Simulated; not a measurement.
# O6HfNa2H6, a composed functional: a self-consistent calculation at fixed positions

Program: an electronic-structure code (development build), plane waves with its own PAW datasets. The cell is strained, with displaced atoms. It was generated, and needn't be a real material.

## Input

Lengths are in Å, energies in eV and positions fractional. Keys for the starting density, mixing and convergence are left out.

```yaml
crystal:
  lattice:
    - [3.068457, 1.76307, 4.807674]
    - [-2.941192, 1.720797, 4.742495]
    - [0.027022, -3.51982, 4.788238]
  atoms:
    - { symbol: O, position: [0.58597, 0.86707, 0.288807] }
    - { symbol: O, position: [0.289236, 0.583505, 0.869268] }
    - { symbol: O, position: [0.863844, 0.293952, 0.58499] }
    - { symbol: O, position: [0.413167, 0.133008, 0.709387] }
    - { symbol: O, position: [0.71073, 0.409637, 0.131896] }
    - { symbol: O, position: [0.129065, 0.716091, 0.417394] }
    - { symbol: Hf, position: [0.501877, 0.496564, 0.497688] }
    - { symbol: Na, position: [0.834388, 0.833183, 0.830889] }
    - { symbol: Na, position: [0.16446, 0.165289, 0.170684] }
    - { symbol: H, position: [0.635402, 0.940575, 0.3757] }
    - { symbol: H, position: [0.36999, 0.641779, 0.941612] }
    - { symbol: H, position: [0.94204, 0.367885, 0.641] }
    - { symbol: H, position: [0.358046, 0.059753, 0.63049] }
    - { symbol: H, position: [0.627675, 0.361245, 0.06157] }
    - { symbol: H, position: [0.061141, 0.634135, 0.356007] }
kpoints:
  mp_grid: { grid: [4, 4, 4], shift: [0.0, 0.0, 0.0] }
magnetization:
  spin_polarized: false
scf:
  occupations: { method: fermi_dirac, width: 0.0165 }
  lower_state_search: "off"
hamiltonian:
  pseudopotentials: { kind: paw }
  xc:
    exchange: { pbe: { weight: 1.0, kappa: 1.004, mu: 0.2129 } }
    correlation: pbe
basis:
  ecutwfc: 420
```

## Result

- Free energy: -22200.4038 eV per cell, -1480.0269 eV per atom (its zero depends on the PAW datasets)
- Energy extrapolated to zero smearing: -22200.4038 eV per cell
- Valence electrons: 86
- k-points at the start of the run: 36
- Spin: not polarised

Electrons near each atom are the smooth valence density's integral over a sphere (radii in Å: O 0.95, Hf 1.40, Na 1.40, H 0.66). The spheres may overlap, only waves up to 11 Å⁻¹ are summed, and the values aren't ionic charges.

| Atom | Electrons |
|---|---|
| O 1 | 5.84 |
| O 2 | 5.82 |
| O 3 | 5.85 |
| O 4 | 5.86 |
| O 5 | 5.87 |
| O 6 | 5.83 |
| Hf 7 | 24.28 |
| Na 8 | 8.33 |
| Na 9 | 8.34 |
| H 10 | 0.95 |
| H 11 | 0.94 |
| H 12 | 0.98 |
| H 13 | 0.99 |
| H 14 | 1.04 |
| H 15 | 0.95 |

Long-wave Fourier components of the smooth valence density, as its integral over the cell times exp(-iG·r), in electrons:

| h k l | d, Å | Re | Im |
|---|---|---|---|
| 1 0 0 | 4.955 | -19.1 | 0.39 |
| 0 0 1 | 4.948 | -19.5 | -0.34 |
| 0 1 0 | 4.844 | -18.9 | -0.52 |
| 1 1 1 | 4.779 | -34.4 | -0.58 |
| 1 0 1 | 4.245 | 15.9 | -0.04 |
| 1 1 0 | 4.231 | 16.3 | 0.21 |
| 0 1 1 | 4.203 | 15.5 | 0.31 |
| 1 0 -1 | 3.048 | 16.9 | -0.44 |
| 0 1 -1 | 3.011 | 16.9 | 0.30 |
| 1 -1 0 | 3.004 | 16.9 | -0.99 |
| 2 1 1 | 2.983 | 7.40 | 0.22 |
| 1 1 2 | 2.969 | 8.25 | 0.79 |
| 1 2 1 | 2.920 | 7.41 | 0.10 |
| 1 1 -1 | 2.585 | -3.40 | 0.41 |

This state isn't known to be the ground state.
